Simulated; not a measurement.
# Sr6Ga2N6, a composed functional: a self-consistent calculation at fixed positions

Program: an electronic-structure code (development build), plane waves with its own PAW datasets. The cell is a slab in vacuum. It was generated, and needn't be a real material.

## Input

Lengths are in Å, energies in eV and positions fractional. Keys for the starting density, mixing and convergence are left out.

```yaml
crystal:
  lattice:
    - [7.414801, 0.0, 0.0]
    - [-3.742364, -6.455971, 0.0]
    - [0.0, 0.0, 19.93854151]
  atoms:
    - { symbol: Sr, position: [0.273889, 0.350165, 0.43920359] }
    - { symbol: Sr, position: [0.360528, 0.079521, 0.57368998] }
    - { symbol: Sr, position: [0.085891, 0.714873, 0.43749285] }
    - { symbol: Sr, position: [0.737879, 0.668153, 0.56966146] }
    - { symbol: Sr, position: [0.6418, 0.933633, 0.43795575] }
    - { symbol: Sr, position: [0.924894, 0.287729, 0.56900171] }
    - { symbol: Ga, position: [0.656113, 0.341786, 0.42631002] }
    - { symbol: Ga, position: [0.358074, 0.661155, 0.56350048] }
    - { symbol: "N", position: [0.399926, 0.095773, 0.43181701] }
    - { symbol: "N", position: [0.102675, 0.683571, 0.56242231] }
    - { symbol: "N", position: [0.700639, 0.623485, 0.43369825] }
    - { symbol: "N", position: [0.607438, 0.887247, 0.57172473] }
    - { symbol: "N", position: [0.928344, 0.315412, 0.43336384] }
    - { symbol: "N", position: [0.3162, 0.386092, 0.56386619] }
kpoints:
  mp_grid: { grid: [3, 3, 1], shift: [0.0, 0.0, 0.0] }
magnetization:
  spin_polarized: false
scf:
  occupations: { method: fermi_dirac }
  lower_state_search: "off"
hamiltonian:
  pseudopotentials: { kind: paw }
  xc: { exchange: { slater: 0.59, rpbe: 0.41 }, correlation: pbe }
efield:
  axis: 3
  dipole_correction: true
  amplitude: -0.212
basis:
  ecutwfc: 420
```

## Result

- Free energy: -30469.8868 eV per cell, -2176.4205 eV per atom (its zero depends on the PAW datasets)
- Energy extrapolated to zero smearing: -30469.8695 eV per cell
- Valence electrons: 116
- k-points at the start of the run: 5
- Spin: not polarised

Electrons near each atom are the smooth valence density's integral over a sphere (radii in Å: Sr 1.40, Ga 1.40, N 1.02). The spheres may overlap, only waves up to 11 Å⁻¹ are summed, and the values aren't ionic charges.

| Atom | Electrons |
|---|---|
| Sr 1 | 8.20 |
| Sr 2 | 8.11 |
| Sr 3 | 8.15 |
| Sr 4 | 8.22 |
| Sr 5 | 8.15 |
| Sr 6 | 8.12 |
| Ga 7 | 12.61 |
| Ga 8 | 13.05 |
| N 9 | 4.71 |
| N 10 | 4.67 |
| N 11 | 4.63 |
| N 12 | 4.83 |
| N 13 | 4.62 |
| N 14 | 4.71 |

Long-wave Fourier components of the smooth valence density, as the integral over the cell of the density times exp(-iG·r), in electrons:

| h k l | d, Å | Re | Im |
|---|---|---|---|
| 0 0 1 | 19.939 | -104 | 0.70 |
| 0 0 2 | 9.969 | 73.0 | -0.94 |
| 0 0 3 | 6.646 | -31.3 | 0.58 |
| 0 1 0 | 6.456 | -14.0 | 0.70 |
| 1 -1 0 | 6.445 | -10.2 | 1.59 |
| 1 0 0 | 6.415 | -14.7 | -0.17 |
| 0 1 1 | 6.142 | 4.79 | -0.29 |
| 0 1 -1 | 6.142 | 20.8 | -1.63 |
| 1 -1 1 | 6.133 | 0.85 | -0.74 |
| 1 -1 -1 | 6.133 | 17.5 | -2.96 |
| 1 0 1 | 6.107 | 19.9 | 0.23 |
| 1 0 -1 | 6.107 | 6.33 | 0.83 |
| 0 1 2 | 5.419 | 4.68 | 0.70 |
| 0 1 -2 | 5.419 | -23.7 | 2.53 |

This state isn't known to be the ground state.
